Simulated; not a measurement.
# Cr4O6, HSE06: a self-consistent calculation at fixed positions

Program: an electronic-structure code (development build), plane waves with its own PAW datasets. The cell is strained, with displaced atoms. It was generated, and needn't be a real material.

## Input

Lengths are in Å, energies in eV and positions fractional. Keys for the starting density, mixing and convergence are left out.

```yaml
crystal:
  lattice:
    - [5.40636621, 0.00096457, -0.000405]
    - [3.10175042, 4.42892109, -0.00010201]
    - [3.10093937, 1.61483822, 4.12350554]
  atoms:
    - { symbol: Cr, position: [0.0866364, 0.10082439, 0.09044161] }
    - { symbol: Cr, position: [0.38180801, 0.39606796, 0.40051304] }
    - { symbol: Cr, position: [0.87358999, 0.93998107, 0.90856649] }
    - { symbol: Cr, position: [0.59958317, 0.59422447, 0.6041548] }
    - { symbol: O, position: [0.68356174, 0.81505397, 0.25470882] }
    - { symbol: O, position: [0.22349225, 0.72773108, 0.82560335] }
    - { symbol: O, position: [0.77996429, 0.26139925, 0.71747641] }
    - { symbol: O, position: [0.29187317, 0.19956468, 0.74642933] }
    - { symbol: O, position: [0.76787518, 0.28720852, 0.19418762] }
    - { symbol: O, position: [0.20561013, 0.72004001, 0.3141963] }
kpoints:
  mp_grid: { grid: [3, 3, 3], shift: [0, 0, 0] }
magnetization:
  spin_polarized: false
scf:
  occupations: { method: fermi_dirac }
hamiltonian:
  pseudopotentials: { kind: paw }
  xc: hse06
basis:
  ecutwfc: 420
```

## Result

The hybrid ran on the mesh above. Its free energy and density were then corrected to a 5×5×5 mesh, by adding the change that a PBE run showed between the two meshes.

- Free energy: -16878.7488 eV per cell, -1687.8749 eV per atom (its zero depends on the PAW datasets)
- Valence electrons: 92
- k-points at the start of the run: 14
- Spin: not polarised

Electrons near each atom are the smooth valence density's integral over a sphere (radii in Å: Cr 1.40, O 0.95). The spheres may overlap, only waves up to 11 Å⁻¹ are summed, and the values aren't ionic charges.

| Atom | Electrons |
|---|---|
| Cr 1 | 18.71 |
| Cr 2 | 18.68 |
| Cr 3 | 19.31 |
| Cr 4 | 18.25 |
| O 5 | 6.48 |
| O 6 | 6.26 |
| O 7 | 7.04 |
| O 8 | 6.58 |
| O 9 | 6.63 |
| O 10 | 6.61 |

Long-wave Fourier components of the smooth valence density, as its integral over the cell times exp(-iG·r), in electrons:

| h k l | d, Å | Re | Im |
|---|---|---|---|
| 1 1 1 | 4.574 | 6.42 | 0.61 |
| 0 0 1 | 4.124 | 1.65 | 0.40 |
| 0 1 0 | 4.124 | 1.59 | -3.11 |
| 1 0 0 | 4.123 | 0.50 | 0.99 |
| 1 1 0 | 3.658 | 22.3 | 0.92 |
| 0 1 1 | 3.658 | 25.6 | -1.00 |
| 1 0 1 | 3.657 | 21.0 | 1.96 |
| 1 2 1 | 2.688 | -32.9 | 1.62 |
| 2 1 1 | 2.687 | -35.2 | -5.23 |
| 1 1 2 | 2.687 | -33.2 | 1.15 |
| 1 0 -1 | 2.496 | 25.7 | 3.04 |
| 0 1 -1 | 2.496 | 25.1 | -2.13 |
| 1 -1 0 | 2.496 | 22.9 | 4.87 |
| 2 2 1 | 2.317 | 0.80 | 2.98 |

This state isn't known to be the ground state.
